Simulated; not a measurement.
# Cu5Sr, BLYP: a self-consistent calculation at fixed positions

Program: an electronic-structure code (development build), plane waves with its own PAW datasets. The cell matches entry 1524108 of the Crystallography Open Database, at 0.984 times its volume per atom.

## Input

Lengths are in Å, energies in eV and positions fractional. Keys for the starting density, mixing and convergence are left out.

```yaml
crystal:
  lattice:
    - [5.233255, 0.0, 0.0]
    - [-2.616628, 4.532132, 0.0]
    - [0.0, 0.0, 4.036599]
  atoms:
    - { symbol: Cu, position: [0.3333, 0.6667, 0.0] }
    - { symbol: Cu, position: [0.6666, 0.3333, 0.0] }
    - { symbol: Sr, position: [0.0, 0.0, 0.0] }
    - { symbol: Cu, position: [0.5, 0.0, 0.5] }
    - { symbol: Cu, position: [0.5, 0.5, 0.5] }
    - { symbol: Cu, position: [0.0, 0.5, 0.5] }
kpoints:
  mp_grid: { grid: [4, 4, 5], shift: [0.0, 0.0, 0.0] }
magnetization:
  spin_polarized: false
scf:
  occupations: { method: fermi_dirac }
  lower_state_search: "off"
hamiltonian:
  pseudopotentials: { kind: paw }
  xc: blyp
basis:
  ecutwfc: 420
```

## Result

- Free energy: -36728.3309 eV per cell, -6121.3885 eV per atom (its zero depends on the PAW datasets)
- Energy extrapolated to zero smearing: -36728.2756 eV per cell
- Valence electrons: 105
- k-points at the start of the run: 21
- Spin: not polarised

Electrons near each atom are the smooth valence density's integral over a sphere (radii in Å: Cu 1.40, Sr 1.40). The spheres may overlap, only waves up to 11 Å⁻¹ are summed, and the values aren't ionic charges.

| Atom | Electrons |
|---|---|
| Cu 1 | 18.60 |
| Cu 2 | 18.60 |
| Sr 3 | 8.18 |
| Cu 4 | 18.61 |
| Cu 5 | 18.61 |
| Cu 6 | 18.61 |

Long-wave Fourier components of the smooth valence density, as its integral over the cell times exp(-iG·r), in electrons:

| h k l | d, Å | Re | Im |
|---|---|---|---|
| 0 1 0 | 4.532 | -26.8 | 0.00 |
| 1 0 0 | 4.532 | -26.8 | -0.01 |
| 1 -1 0 | 4.532 | -26.8 | -0.01 |
| 0 0 1 | 4.037 | -9.99 | 0.00 |
| 0 1 1 | 3.014 | 4.70 | 0.00 |
| 0 1 -1 | 3.014 | 4.70 | 0.00 |
| 1 0 1 | 3.014 | 4.69 | 0.00 |
| 1 0 -1 | 3.014 | 4.69 | 0.00 |
| 1 -1 1 | 3.014 | 4.69 | 0.00 |
| 1 -1 -1 | 3.014 | 4.69 | 0.00 |
| 1 -2 0 | 2.617 | 17.4 | 0.01 |
| 1 1 0 | 2.617 | 17.4 | 0.01 |
| 2 -1 0 | 2.617 | 17.4 | 0.02 |
| 0 2 0 | 2.266 | 27.9 | 0.00 |

This state isn't known to be the ground state.
